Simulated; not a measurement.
# Ti2Au2Br2O2, r2SCAN: a self-consistent calculation at fixed positions

Program: an electronic-structure code (development build), plane waves with its own PAW datasets. The cell is a known structure type with other elements put in, at an estimated volume. It was generated, and needn't be a real material.

## Input

Lengths are in Å, energies in eV and positions fractional. Keys for the starting density, mixing and convergence are left out.

```yaml
crystal:
  lattice:
    - [3.725922, 0.0, 0.0]
    - [0.0, 3.725922, 0.0]
    - [0.0, 0.0, 10.360701]
  atoms:
    - { symbol: Ti, position: [0.25, 0.25, 0.8912] }
    - { symbol: Ti, position: [0.75, 0.75, 0.1088] }
    - { symbol: Au, position: [0.25, 0.25, 0.3447] }
    - { symbol: Au, position: [0.75, 0.75, 0.6553] }
    - { symbol: Br, position: [0.25, 0.25, 0.596] }
    - { symbol: Br, position: [0.75, 0.75, 0.404] }
    - { symbol: O, position: [0.75, 0.25, 0.0] }
    - { symbol: O, position: [0.25, 0.75, 0.0] }
kpoints:
  mp_grid: { grid: [5, 5, 2], shift: [0.5, 0.5, 0.0] }
magnetization:
  spin_polarized: false
scf:
  occupations: { method: cold, width: 0.0336 }
  lower_state_search: "off"
hamiltonian:
  pseudopotentials: { kind: paw }
  xc: r2scan
basis:
  ecutwfc: 500
```

## Result

- Free energy: -38059.2668 eV per cell, -4757.4083 eV per atom (its zero depends on the PAW datasets)
- Energy extrapolated to zero smearing: -38059.2666 eV per cell
- Valence electrons: 88
- k-points at the start of the run: 12
- Spin: not polarised

Electrons near each atom are the smooth valence density's integral over a sphere (radii in Å: Ti 1.40, Au 1.40, Br 1.40, O 0.95). The spheres may overlap, only waves up to 11 Å⁻¹ are summed, and the values aren't ionic charges.

| Atom | Electrons |
|---|---|
| Ti 1 | 10.55 |
| Ti 2 | 10.55 |
| Au 3 | 17.86 |
| Au 4 | 17.86 |
| Br 5 | 6.28 |
| Br 6 | 6.28 |
| O 7 | 5.66 |
| O 8 | 5.66 |

Long-wave Fourier components of the smooth valence density, as its integral over the cell times exp(-iG·r), in electrons:

| h k l | d, Å | Re | Im |
|---|---|---|---|
| 0 0 1 | 10.361 | -1.76 | 0.00 |
| 0 0 2 | 5.180 | 6.58 | 0.00 |
| 0 1 1 | 3.506 | -7.91 | 0.00 |
| 0 1 -1 | 3.506 | 7.91 | 0.00 |
| 1 0 1 | 3.506 | -7.91 | 0.00 |
| 1 0 -1 | 3.506 | 7.91 | 0.00 |
| 0 0 3 | 3.454 | 29.9 | 0.00 |
| 0 1 2 | 3.025 | 30.6 | 0.00 |
| 0 1 -2 | 3.025 | -30.6 | 0.00 |
| 1 0 2 | 3.025 | 30.6 | 0.00 |
| 1 0 -2 | 3.025 | -30.6 | 0.00 |
| 1 1 0 | 2.635 | -29.8 | 0.00 |
| 1 -1 0 | 2.635 | 29.8 | 0.00 |
| 0 0 4 | 2.590 | -21.2 | 0.00 |

This state isn't known to be the ground state.
